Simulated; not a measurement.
# RhClBa2, r2SCAN: a self-consistent calculation at fixed positions

Program: an electronic-structure code (development build), plane waves with its own PAW datasets. The cell is a known structure type with other elements put in, then strained and with its atoms displaced. It was generated, and needn't be a real material.

## Input

Lengths are in Å, energies in eV and positions fractional. Keys for the starting density, mixing and convergence are left out.

```yaml
crystal:
  lattice:
    - [2.134556, 3.89196, -0.050386]
    - [-2.301203, 3.988174, 0.029338]
    - [-2.375974, 1.341595, 7.400294]
  atoms:
    - { symbol: Rh, position: [0.499233, 0.007306, 0.490176] }
    - { symbol: Cl, position: [0.993881, 0.010448, 0.99715] }
    - { symbol: Ba, position: [0.229254, 0.521251, 0.734346] }
    - { symbol: Ba, position: [0.763747, 0.490833, 0.264446] }
kpoints:
  mp_grid: { grid: [5, 5, 3], shift: [0.5, 0.5, 0.0] }
magnetization:
  spin_polarized: false
scf:
  occupations: { method: fermi_dirac }
  lower_state_search: "off"
hamiltonian:
  pseudopotentials: { kind: paw }
  xc: r2scan
basis:
  ecutwfc: 500
```

## Result

- Free energy: -19432.4282 eV per cell, -4858.1070 eV per atom (its zero depends on the PAW datasets)
- Energy extrapolated to zero smearing: -19432.4228 eV per cell
- Valence electrons: 44
- k-points at the start of the run: 38
- Spin: not polarised

Electrons near each atom are the smooth valence density's integral over a sphere (radii in Å: Rh 1.40, Cl 1.28, Ba 1.40). The spheres may overlap, only waves up to 11 Å⁻¹ are summed, and the values aren't ionic charges.

| Atom | Electrons |
|---|---|
| Rh 1 | 16.30 |
| Cl 2 | 6.26 |
| Ba 3 | 7.40 |
| Ba 4 | 7.42 |

Long-wave Fourier components of the smooth valence density, as its integral over the cell times exp(-iG·r), in electrons:

| h k l | d, Å | Re | Im |
|---|---|---|---|
| 0 0 1 | 7.360 | -11.2 | -0.88 |
| 0 1 1 | 3.893 | -8.28 | -0.43 |
| 1 1 0 | 3.881 | -8.37 | 0.41 |
| 1 0 0 | 3.717 | -7.10 | 0.14 |
| 1 1 1 | 3.701 | 7.75 | 0.33 |
| 0 0 2 | 3.680 | 7.72 | 1.62 |
| 0 1 0 | 3.673 | 7.72 | -0.52 |
| 1 0 -1 | 3.624 | 7.66 | -0.78 |
| 0 1 2 | 3.248 | 23.3 | 0.54 |
| 1 1 -1 | 3.215 | 23.0 | -1.50 |
| 1 0 1 | 3.078 | 21.7 | 1.12 |
| 1 1 2 | 2.929 | -5.87 | -0.84 |
| 1 0 -2 | 2.926 | -6.62 | 1.26 |
| 0 1 -1 | 2.897 | -5.91 | 0.79 |

This state isn't known to be the ground state.
